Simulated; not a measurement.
# CPH2F, PBE: a self-consistent calculation at fixed positions

Program: an electronic-structure code (development build), plane waves with its own PAW datasets. The system is an isolated atom, molecule or cluster in a periodic box.

## Input

Lengths are in Å, energies in eV and positions fractional. Keys for the starting density, mixing and convergence are left out.

```yaml
crystal:
  lattice:
    - [9.901956, 0.0, 0.0]
    - [0.0, 9.527382, 0.0]
    - [0.0, 0.0, 10.597338]
  atoms:
    - { symbol: C, position: [0.487605531, 0.512717846, 0.451107407] }
    - { symbol: P, position: [0.537387136, 0.479448824, 0.613543052], spin: -0.12 }
    - { symbol: H, position: [0.456080339, 0.414682764, 0.412451955] }
    - { symbol: H, position: [0.406577232, 0.585317236, 0.451205652] }
    - { symbol: F, position: [0.593422768, 0.562263906, 0.386456948] }
kpoints:
  mp_grid: { grid: [1, 1, 1], shift: [0.0, 0.0, 0.0] }
magnetization:
  spin_polarized: true
scf:
  occupations: { method: gaussian, width: 0.1057 }
  lower_state_search: "off"
hamiltonian:
  pseudopotentials: { kind: paw }
  xc: pbe
basis:
  ecutwfc: 420
```

## Result

- Free energy: -1843.6130 eV per cell, -368.7226 eV per atom (its zero depends on the PAW datasets)
- Valence electrons: 18
- Spin: collinear
- Total spin moment of the cell: about -2.0 μB

Electrons near each atom are the smooth valence density's integral over a sphere (radii in Å: C 1.06, P 1.39, H 0.66, F 0.96). The spheres may overlap, only waves up to 11 Å⁻¹ are summed, and the values aren't ionic charges. The spin moments are the program's own, from other spheres that don't overlap.

| Atom | Electrons | Spin moment, μB |
|---|---|---|
| C 1 | 5.00 | 0.00 |
| P 2 | 4.34 | -0.43 |
| H 3 | 0.91 | -0.01 |
| H 4 | 0.92 | -0.01 |
| F 5 | 6.86 | -0.02 |

Long-wave Fourier components of the smooth valence density, as its integral over the cell times exp(-iG·r), in electrons:

| h k l | d, Å | Re | Im |
|---|---|---|---|
| 0 0 1 | 10.597 | -13.9 | -3.40 |
| 1 0 0 | 9.902 | -15.5 | 3.89 |
| 0 1 0 | 9.527 | -16.2 | 2.36 |
| 1 0 1 | 7.235 | 13.6 | 0.09 |
| 1 0 -1 | 7.235 | 10.6 | -5.40 |
| 0 1 1 | 7.085 | 14.6 | 1.23 |
| 0 1 -1 | 7.085 | 10.5 | -4.94 |
| 1 1 0 | 6.865 | 12.8 | -5.36 |
| 1 -1 0 | 6.865 | 15.1 | -1.65 |
| 1 1 1 | 5.762 | -13.1 | 2.34 |
| 1 1 -1 | 5.762 | -7.07 | 5.38 |
| 1 -1 1 | 5.762 | -11.4 | -2.54 |
| 1 -1 -1 | 5.762 | -12.1 | 4.41 |
| 0 0 2 | 5.299 | 5.08 | 6.00 |

This state isn't known to be the ground state.
